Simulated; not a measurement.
# Nd4Zn20, a composed functional: a self-consistent calculation at fixed positions

Program: an electronic-structure code (development build), plane waves with its own PAW datasets. The cell is a slab in vacuum. It was generated, and needn't be a real material.

## Input

Lengths are in Å, energies in eV and positions fractional. Keys for the starting density, mixing and convergence are left out.

```yaml
crystal:
  lattice:
    - [4.363646, 0.0, 0.0]
    - [-0.071794, -9.130381, 0.0]
    - [0.0, 0.0, 24.087067]
  atoms:
    - { symbol: Nd, position: [0.960736, 0.634874, 0.086231] }
    - { symbol: Nd, position: [0.004385, 0.132646, 0.203018] }
    - { symbol: Nd, position: [0.966737, 0.627995, 0.310163] }
    - { symbol: Nd, position: [0.98436, 0.132048, 0.420947] }
    - { symbol: Zn, position: [0.492199, 0.145511, 0.084725] }
    - { symbol: Zn, position: [0.461828, 0.6474, 0.197448] }
    - { symbol: Zn, position: [0.50595, 0.127071, 0.305853] }
    - { symbol: Zn, position: [0.499892, 0.655388, 0.418518] }
    - { symbol: Zn, position: [0.481914, 0.36486, 0.024995] }
    - { symbol: Zn, position: [0.521665, 0.884497, 0.136227] }
    - { symbol: Zn, position: [0.481717, 0.382925, 0.260171] }
    - { symbol: Zn, position: [0.496574, 0.88513, 0.361579] }
    - { symbol: Zn, position: [0.509308, 0.868908, 0.027824] }
    - { symbol: Zn, position: [0.522649, 0.387684, 0.139559] }
    - { symbol: Zn, position: [0.517035, 0.890748, 0.248815] }
    - { symbol: Zn, position: [0.490542, 0.393467, 0.368176] }
    - { symbol: Zn, position: [0.009995, 0.970889, 0.078299] }
    - { symbol: Zn, position: [0.973991, 0.44507, 0.190065] }
    - { symbol: Zn, position: [0.022615, 0.968935, 0.31045] }
    - { symbol: Zn, position: [0.980835, 0.481767, 0.415755] }
    - { symbol: Zn, position: [0.003168, 0.278214, 0.087351] }
    - { symbol: Zn, position: [0.992653, 0.80014, 0.198275] }
    - { symbol: Zn, position: [0.001911, 0.280854, 0.305487] }
    - { symbol: Zn, position: [0.002422, 0.803279, 0.41815] }
kpoints:
  mp_grid: { grid: [4, 2, 1], shift: [0.5, 0.5, 0.0] }
magnetization:
  spin_polarized: false
scf:
  occupations: { method: fermi_dirac, width: 0.026 }
  lower_state_search: "off"
hamiltonian:
  pseudopotentials: { kind: paw }
  xc: { exchange: rpbe, correlation: vwn5 }
basis:
  ecutwfc: 420
```

## Result

- Free energy: -96796.2930 eV per cell, -4033.1789 eV per atom (its zero depends on the PAW datasets)
- Energy extrapolated to zero smearing: -96796.1642 eV per cell
- Valence electrons: 296
- k-points at the start of the run: 4
- Spin: not polarised

Electrons near each atom are the smooth valence density's integral over a sphere (radii in Å: Nd 1.40, Zn 1.40). The spheres may overlap, only waves up to 11 Å⁻¹ are summed, and the values aren't ionic charges.

| Atom | Electrons |
|---|---|
| Nd 1 | 11.53 |
| Nd 2 | 11.62 |
| Nd 3 | 11.56 |
| Nd 4 | 11.54 |
| Zn 5 | 11.43 |
| Zn 6 | 11.34 |
| Zn 7 | 11.48 |
| Zn 8 | 11.28 |
| Zn 9 | 11.06 |
| Zn 10 | 11.35 |
| Zn 11 | 11.33 |
| Zn 12 | 11.40 |
| Zn 13 | 11.07 |
| Zn 14 | 11.37 |
| Zn 15 | 11.42 |
| Zn 16 | 11.29 |
| Zn 17 | 11.27 |
| Zn 18 | 11.36 |
| Zn 19 | 11.45 |
| Zn 20 | 11.26 |
| Zn 21 | 11.36 |
| Zn 22 | 11.42 |
| Zn 23 | 11.45 |
| Zn 24 | 11.28 |

Long-wave Fourier components of the smooth valence density, as the integral over the cell of the density times exp(-iG·r), in electrons:

| h k l | d, Å | Re | Im |
|---|---|---|---|
| 0 0 1 | 24.087 | 20.5 | -206 |
| 0 0 2 | 12.043 | -33.3 | -4.32 |
| 0 1 0 | 9.130 | 5.01 | -0.29 |
| 0 1 1 | 8.538 | 6.88 | -14.2 |
| 0 1 -1 | 8.538 | 8.47 | -7.24 |
| 0 0 3 | 8.029 | 21.4 | -58.6 |
| 0 1 2 | 7.276 | -6.92 | -1.10 |
| 0 1 -2 | 7.276 | 5.03 | 5.03 |
| 0 1 3 | 6.029 | 15.8 | -11.9 |
| 0 1 -3 | 6.029 | 10.6 | -14.2 |
| 0 0 4 | 6.022 | -30.6 | -14.0 |
| 0 1 4 | 5.027 | -26.0 | -28.5 |
| 0 1 -4 | 5.027 | 35.0 | 25.5 |
| 0 0 5 | 4.817 | 12.1 | -25.6 |

This state isn't known to be the ground state. Spin polarisation was switched off, and a magnetic state may lie much lower.
